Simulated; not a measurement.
# TmCl, CAM-B3LYP: a self-consistent calculation at fixed positions

Program: an electronic-structure code (development build), plane waves with its own PAW datasets. The cell is a known structure type with other elements put in, at an estimated volume. It was generated, and needn't be a real material.

## Input

Lengths are in Å, energies in eV and positions fractional. Keys for the starting density, mixing and convergence are left out.

```yaml
crystal:
  lattice:
    - [0.0, 3.015465, 3.015465]
    - [3.015465, 0.0, 3.015465]
    - [3.015465, 3.015465, 0.0]
  atoms:
    - { symbol: Tm, position: [0.5, 0.5, 0.5] }
    - { symbol: Cl, position: [0.0, 0.0, 0.0] }
kpoints:
  mp_grid: { grid: [3, 3, 3], shift: [0, 0, 0] }
magnetization:
  spin_polarized: false
scf:
  occupations: { method: fermi_dirac }
hamiltonian:
  pseudopotentials: { kind: paw }
  xc: cam_b3lyp
basis:
  ecutwfc: 420
```

## Result

The hybrid ran on the mesh above. Its free energy and density were then corrected to a 5×5×5 mesh, by adding the change that a BLYP run showed between the two meshes.

- Free energy: -14021.2370 eV per cell, -7010.6185 eV per atom (its zero depends on the PAW datasets)
- Valence electrons: 30
- Spin: not polarised

Electrons near each atom are the smooth valence density's integral over a sphere (radii in Å: Tm 1.40, Cl 1.28). The spheres may overlap, only waves up to 11 Å⁻¹ are summed, and the values aren't ionic charges.

| Atom | Electrons |
|---|---|
| Tm 1 | 20.94 |
| Cl 2 | 6.26 |

Long-wave Fourier components of the smooth valence density, as its integral over the cell times exp(-iG·r), in electrons:

| h k l | d, Å | Re | Im |
|---|---|---|---|
| 0 0 1 | 3.482 | -13.0 | 0.00 |
| 0 1 0 | 3.482 | -12.9 | 0.00 |
| 1 0 0 | 3.482 | -12.9 | 0.00 |
| 1 1 1 | 3.482 | -13.0 | 0.00 |
| 0 1 1 | 3.015 | 19.5 | 0.00 |
| 1 0 1 | 3.015 | 19.5 | 0.00 |
| 1 1 0 | 3.015 | 19.5 | 0.00 |
| 0 1 -1 | 2.132 | 14.3 | 0.00 |
| 1 0 -1 | 2.132 | 14.3 | 0.00 |
| 1 1 2 | 2.132 | 14.3 | 0.00 |
| 1 -1 0 | 2.132 | 14.3 | 0.00 |
| 1 2 1 | 2.132 | 14.3 | 0.00 |
| 2 1 1 | 2.132 | 14.3 | 0.00 |
| 0 1 2 | 1.818 | -9.78 | 0.00 |

A later search on this cell and these settings reached a lower state, so the state above isn't the ground state.
